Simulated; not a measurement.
# Si2Ni4O8, a composed functional: a self-consistent calculation at fixed positions

Program: an electronic-structure code (development build), plane waves with its own PAW datasets. The cell is a known structure type with other elements put in, at an estimated volume. It was generated, and needn't be a real material.

## Input

Lengths are in Å, energies in eV and positions fractional. Keys for the starting density, mixing and convergence are left out.

```yaml
crystal:
  lattice:
    - [0.0, 4.09352, 4.09352]
    - [4.09352, 0.0, 4.09352]
    - [4.09352, 4.09352, 0.0]
  atoms:
    - { symbol: Si, position: [0.125, 0.125, 0.125] }
    - { symbol: Si, position: [0.875, 0.875, 0.875] }
    - { symbol: Ni, position: [0.5, 0.5, 0.5] }
    - { symbol: Ni, position: [0.0, 0.5, 0.5] }
    - { symbol: Ni, position: [0.5, 0.5, 0.0] }
    - { symbol: Ni, position: [0.5, 0.0, 0.5] }
    - { symbol: O, position: [0.2466, 0.2466, 0.2466] }
    - { symbol: O, position: [0.2398, 0.7534, 0.7534] }
    - { symbol: O, position: [0.2466, 0.2466, 0.7602] }
    - { symbol: O, position: [0.7534, 0.2398, 0.7534] }
    - { symbol: O, position: [0.7602, 0.2466, 0.2466] }
    - { symbol: O, position: [0.7534, 0.7534, 0.7534] }
    - { symbol: O, position: [0.2466, 0.7602, 0.2466] }
    - { symbol: O, position: [0.7534, 0.7534, 0.2398] }
kpoints:
  mp_grid: { grid: [4, 4, 4], shift: [0.0, 0.0, 0.0] }
magnetization:
  spin_polarized: false
scf:
  occupations: { method: fermi_dirac }
  lower_state_search: "off"
hamiltonian:
  pseudopotentials: { kind: paw }
  xc:
    exchange: { pbe: { weight: 1.0, kappa: 0.599, mu: 0.1279 } }
    correlation: lda
basis:
  ecutwfc: 420
```

## Result

- Free energy: -29128.4996 eV per cell, -2080.6071 eV per atom (its zero depends on the PAW datasets)
- Energy extrapolated to zero smearing: -29128.1568 eV per cell
- Valence electrons: 128
- k-points at the start of the run: 8
- Spin: not polarised

Electrons near each atom are the smooth valence density's integral over a sphere (radii in Å: Si 1.40, Ni 1.38, O 0.95). The spheres may overlap, only waves up to 11 Å⁻¹ are summed, and the values aren't ionic charges.

| Atom | Electrons |
|---|---|
| Si 1 | 5.72 |
| Si 2 | 5.72 |
| Ni 3 | 17.74 |
| Ni 4 | 17.74 |
| Ni 5 | 17.74 |
| Ni 6 | 17.74 |
| O 7 | 5.75 |
| O 8 | 5.75 |
| O 9 | 5.75 |
| O 10 | 5.75 |
| O 11 | 5.75 |
| O 12 | 5.75 |
| O 13 | 5.75 |
| O 14 | 5.75 |

Long-wave Fourier components of the smooth valence density, as its integral over the cell times exp(-iG·r), in electrons:

| h k l | d, Å | Re | Im |
|---|---|---|---|
| 0 0 1 | 4.727 | -27.1 | 0.00 |
| 0 1 0 | 4.727 | -27.1 | 0.00 |
| 1 0 0 | 4.727 | -27.1 | 0.00 |
| 1 1 1 | 4.727 | 27.1 | 0.00 |
| 0 1 -1 | 2.895 | 1.61 | 0.00 |
| 1 0 -1 | 2.895 | 1.61 | 0.00 |
| 1 1 2 | 2.895 | -1.61 | 0.00 |
| 1 2 1 | 2.895 | -1.61 | 0.00 |
| 1 -1 0 | 2.895 | 1.61 | 0.00 |
| 2 1 1 | 2.895 | -1.61 | 0.00 |
| 0 1 2 | 2.469 | -25.4 | 0.00 |
| 0 2 1 | 2.469 | -25.4 | 0.00 |
| 1 0 2 | 2.469 | -25.4 | 0.00 |
| 1 1 -1 | 2.469 | 25.4 | 0.00 |

This state isn't known to be the ground state.
